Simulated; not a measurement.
# Pt4Zr4Ge4, r2SCAN: a self-consistent calculation at fixed positions

Program: an electronic-structure code (development build), plane waves with its own PAW datasets. The cell is a crystal's, with a point defect. It was generated, and needn't be a real material.

## Input

Lengths are in Å, energies in eV and positions fractional. Keys for the starting density, mixing and convergence are left out.

```yaml
crystal:
  lattice:
    - [6.236659, -0.044197, 0.027338]
    - [-0.026387, 4.123308, 0.033993]
    - [0.031472, 0.065544, 7.862742]
  atoms:
    - { symbol: Pt, position: [0.171545, 0.324501, 0.076134] }
    - { symbol: Zr, position: [0.341349, 0.697516, 0.548341] }
    - { symbol: Pt, position: [0.639022, 0.191276, 0.391365] }
    - { symbol: Pt, position: [0.934166, 0.78336, 0.898213] }
    - { symbol: Zr, position: [0.974936, 0.286699, 0.670381] }
    - { symbol: Zr, position: [0.455466, 0.702648, 0.18795] }
    - { symbol: Zr, position: [0.552903, 0.213792, 0.801768] }
    - { symbol: Pt, position: [0.047504, 0.740196, 0.31383] }
    - { symbol: Ge, position: [0.269943, 0.218019, 0.427642] }
    - { symbol: Ge, position: [0.264019, 0.86303, 0.841141] }
    - { symbol: Ge, position: [0.797641, 0.326551, 0.092481] }
    - { symbol: Ge, position: [0.70517, 0.810532, 0.638892] }
kpoints:
  mp_grid: { grid: [3, 5, 3], shift: [0.5, 0.5, 0.0] }
magnetization:
  spin_polarized: false
scf:
  occupations: { method: gaussian, width: 0.1286 }
  lower_state_search: "off"
hamiltonian:
  pseudopotentials: { kind: paw }
  xc: r2scan
basis:
  ecutwfc: 500
```

## Result

- Free energy: -84139.1394 eV per cell, -7011.5949 eV per atom (its zero depends on the PAW datasets)
- Energy extrapolated to zero smearing: -84139.1174 eV per cell
- Valence electrons: 176
- k-points at the start of the run: 23
- Spin: not polarised

Electrons near each atom are the smooth valence density's integral over a sphere (radii in Å: Pt 1.40, Zr 1.40, Ge 1.40). The spheres may overlap, only waves up to 11 Å⁻¹ are summed, and the values aren't ionic charges.

| Atom | Electrons |
|---|---|
| Pt 1 | 17.23 |
| Zr 2 | 10.91 |
| Pt 3 | 17.23 |
| Pt 4 | 17.52 |
| Zr 5 | 10.27 |
| Zr 6 | 10.14 |
| Zr 7 | 10.45 |
| Pt 8 | 17.06 |
| Ge 9 | 13.96 |
| Ge 10 | 14.03 |
| Ge 11 | 13.33 |
| Ge 12 | 13.80 |

Long-wave Fourier components of the smooth valence density, as the integral over the cell of the density times exp(-iG·r), in electrons:

| h k l | d, Å | Re | Im |
|---|---|---|---|
| 0 0 1 | 7.862 | -1.30 | -2.60 |
| 1 0 0 | 6.236 | 9.95 | -7.39 |
| 1 0 1 | 4.906 | 11.0 | -1.74 |
| 1 0 -1 | 4.865 | 27.3 | -0.20 |
| 0 1 0 | 4.123 | 4.43 | -0.29 |
| 0 0 2 | 3.931 | 0.20 | 10.6 |
| 0 1 1 | 3.676 | -23.8 | 15.0 |
| 0 1 -1 | 3.626 | 7.31 | -13.5 |
| 1 -1 0 | 3.461 | -12.9 | -7.33 |
| 1 1 0 | 3.418 | -1.31 | 12.3 |
| 1 0 2 | 3.338 | 12.8 | -3.92 |
| 1 0 -2 | 3.313 | -10.4 | -7.87 |
| 1 -1 -1 | 3.178 | -0.88 | -10.1 |
| 1 -1 1 | 3.157 | -1.54 | 0.53 |

This state isn't known to be the ground state.
